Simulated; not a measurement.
# Be2Sn5Rh6, r2SCAN: a self-consistent calculation at fixed positions

Program: an electronic-structure code (development build), plane waves with its own PAW datasets. The cell is a known structure type with other elements put in, at an estimated volume. It was generated, and needn't be a real material.

## Input

Lengths are in Å, energies in eV and positions fractional. Keys for the starting density, mixing and convergence are left out.

```yaml
crystal:
  lattice:
    - [3.245406, 5.621203, 0.0]
    - [-3.245406, 5.621203, 0.0]
    - [0.0, 0.0, 5.524525]
  atoms:
    - { symbol: Be, position: [0.0, 0.0, 0.5] }
    - { symbol: Sn, position: [0.0, 0.5982, 0.0] }
    - { symbol: Sn, position: [0.5982, 0.4018, 0.0] }
    - { symbol: Sn, position: [0.4018, 0.0, 0.0] }
    - { symbol: Be, position: [0.0, 0.0, 0.0] }
    - { symbol: Sn, position: [0.3333, 0.3334, 0.5] }
    - { symbol: Sn, position: [0.6667, 0.6666, 0.5] }
    - { symbol: Rh, position: [0.2551, 0.7449, 0.2542] }
    - { symbol: Rh, position: [0.7449, 0.0, 0.7458] }
    - { symbol: Rh, position: [0.0, 0.2551, 0.2542] }
    - { symbol: Rh, position: [0.2551, 0.7449, 0.7458] }
    - { symbol: Rh, position: [0.7449, 0.0, 0.2542] }
    - { symbol: Rh, position: [0.0, 0.2551, 0.7458] }
kpoints:
  mp_grid: { grid: [3, 3, 3], shift: [0.0, 0.0, 0.5] }
magnetization:
  spin_polarized: false
scf:
  occupations: { method: cold, width: 0.0516 }
  lower_state_search: "off"
hamiltonian:
  pseudopotentials: { kind: paw }
  xc: r2scan
basis:
  ecutwfc: 500
```

## Result

- Free energy: -68876.8958 eV per cell, -5298.2228 eV per atom (its zero depends on the PAW datasets)
- Energy extrapolated to zero smearing: -68876.8960 eV per cell
- Valence electrons: 176
- k-points at the start of the run: 8
- Spin: not polarised

Electrons near each atom are the smooth valence density's integral over a sphere (radii in Å: Be 1.31, Sn 1.40, Rh 1.40). The spheres may overlap, only waves up to 11 Å⁻¹ are summed, and the values aren't ionic charges.

| Atom | Electrons |
|---|---|
| Be 1 | 3.45 |
| Sn 2 | 12.50 |
| Sn 3 | 12.50 |
| Sn 4 | 12.50 |
| Be 5 | 3.48 |
| Sn 6 | 12.27 |
| Sn 7 | 12.27 |
| Rh 8 | 16.66 |
| Rh 9 | 16.66 |
| Rh 10 | 16.66 |
| Rh 11 | 16.66 |
| Rh 12 | 16.66 |
| Rh 13 | 16.66 |

Long-wave Fourier components of the smooth valence density, as its integral over the cell times exp(-iG·r), in electrons:

| h k l | d, Å | Re | Im |
|---|---|---|---|
| 0 1 0 | 5.621 | 11.6 | 0.00 |
| 1 0 0 | 5.621 | 11.6 | 0.00 |
| 1 1 0 | 5.621 | 11.6 | 0.00 |
| 0 0 1 | 5.524 | 9.18 | 0.00 |
| 0 1 1 | 3.940 | 3.03 | 0.00 |
| 0 1 -1 | 3.940 | 3.03 | 0.00 |
| 1 0 1 | 3.940 | 3.02 | 0.00 |
| 1 0 -1 | 3.940 | 3.02 | 0.00 |
| 1 1 1 | 3.940 | 3.02 | 0.00 |
| 1 1 -1 | 3.940 | 3.02 | 0.00 |
| 1 2 0 | 3.245 | -16.8 | 29.0 |
| 1 -1 0 | 3.245 | -16.8 | 29.0 |
| 2 1 0 | 3.245 | -16.8 | -29.0 |
| 0 2 0 | 2.811 | -14.0 | 0.00 |

This state isn't known to be the ground state.
